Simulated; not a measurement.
# Te8Sm2Cd2, a composed functional: a self-consistent calculation at fixed positions

Program: an electronic-structure code (development build), plane waves with its own PAW datasets. The cell is a known structure type with other elements put in, then strained and with its atoms displaced. It was generated, and needn't be a real material.

## Input

Lengths are in Å, energies in eV and positions fractional. Keys for the starting density, mixing and convergence are left out.

```yaml
crystal:
  lattice:
    - [4.254573, 0.009516, 0.094523]
    - [2.109703, -8.083691, 0.03579]
    - [-0.247257, -0.01624, -11.444691]
  atoms:
    - { symbol: Te, position: [0.309227, 0.483392, 0.253211] }
    - { symbol: Te, position: [0.865056, 0.443405, 0.766459] }
    - { symbol: Sm, position: [0.562763, 0.008213, 0.501687] }
    - { symbol: Sm, position: [0.509696, 0.973136, 0.018214] }
    - { symbol: Cd, position: [0.982745, 0.101054, 0.218858] }
    - { symbol: Cd, position: [0.980674, 0.941798, 0.761021] }
    - { symbol: Te, position: [0.550677, 0.871091, 0.267714] }
    - { symbol: Te, position: [0.46111, 0.119852, 0.749779] }
    - { symbol: Te, position: [0.867158, 0.248414, 0.441307] }
    - { symbol: Te, position: [0.114594, 0.784401, 0.96343] }
    - { symbol: Te, position: [0.116418, 0.708733, 0.553667] }
    - { symbol: Te, position: [0.831529, 0.240678, 0.057041] }
kpoints:
  mp_grid: { grid: [5, 3, 2], shift: [0.5, 0.5, 0.5] }
magnetization:
  spin_polarized: false
scf:
  occupations: { method: fermi_dirac }
  lower_state_search: standard
hamiltonian:
  pseudopotentials: { kind: paw }
  xc: { exchange: r2scan, correlation: pbe }
basis:
  ecutwfc: 500
```

## Result

- Free energy: -88995.5648 eV per cell, -7416.2971 eV per atom (its zero depends on the PAW datasets)
- Energy extrapolated to zero smearing: -88995.2739 eV per cell
- Valence electrons: 200
- k-points at the start of the run: 15
- Spin: not polarised

Electrons near each atom are the smooth valence density's integral over a sphere (radii in Å: Te 1.40, Sm 1.40, Cd 1.40). The spheres may overlap, only waves up to 11 Å⁻¹ are summed, and the values aren't ionic charges.

| Atom | Electrons |
|---|---|
| Te 1 | 13.82 |
| Te 2 | 13.83 |
| Sm 3 | 13.78 |
| Sm 4 | 13.94 |
| Cd 5 | 19.21 |
| Cd 6 | 19.03 |
| Te 7 | 14.23 |
| Te 8 | 14.35 |
| Te 9 | 14.18 |
| Te 10 | 14.39 |
| Te 11 | 14.01 |
| Te 12 | 14.47 |

Long-wave Fourier components of the smooth valence density, as its integral over the cell times exp(-iG·r), in electrons:

| h k l | d, Å | Re | Im |
|---|---|---|---|
| 0 0 1 | 11.436 | 5.05 | -3.59 |
| 0 1 0 | 8.088 | 53.8 | -9.51 |
| 0 1 1 | 6.612 | -2.62 | 2.03 |
| 0 1 -1 | 6.595 | 19.8 | -1.48 |
| 0 0 2 | 5.718 | -18.3 | -3.52 |
| 0 1 2 | 4.675 | -0.53 | 7.44 |
| 0 1 -2 | 4.663 | 5.26 | 15.6 |
| 1 0 0 | 4.116 | 22.4 | 10.8 |
| 1 1 0 | 4.107 | 19.1 | 8.09 |
| 0 2 0 | 4.044 | 14.0 | 5.52 |
| 1 0 -1 | 3.927 | 6.03 | -13.9 |
| 1 1 -1 | 3.918 | 23.0 | 0.06 |
| 1 0 1 | 3.821 | 1.75 | 11.4 |
| 0 2 1 | 3.816 | -5.37 | 17.9 |

This state isn't known to be the ground state.
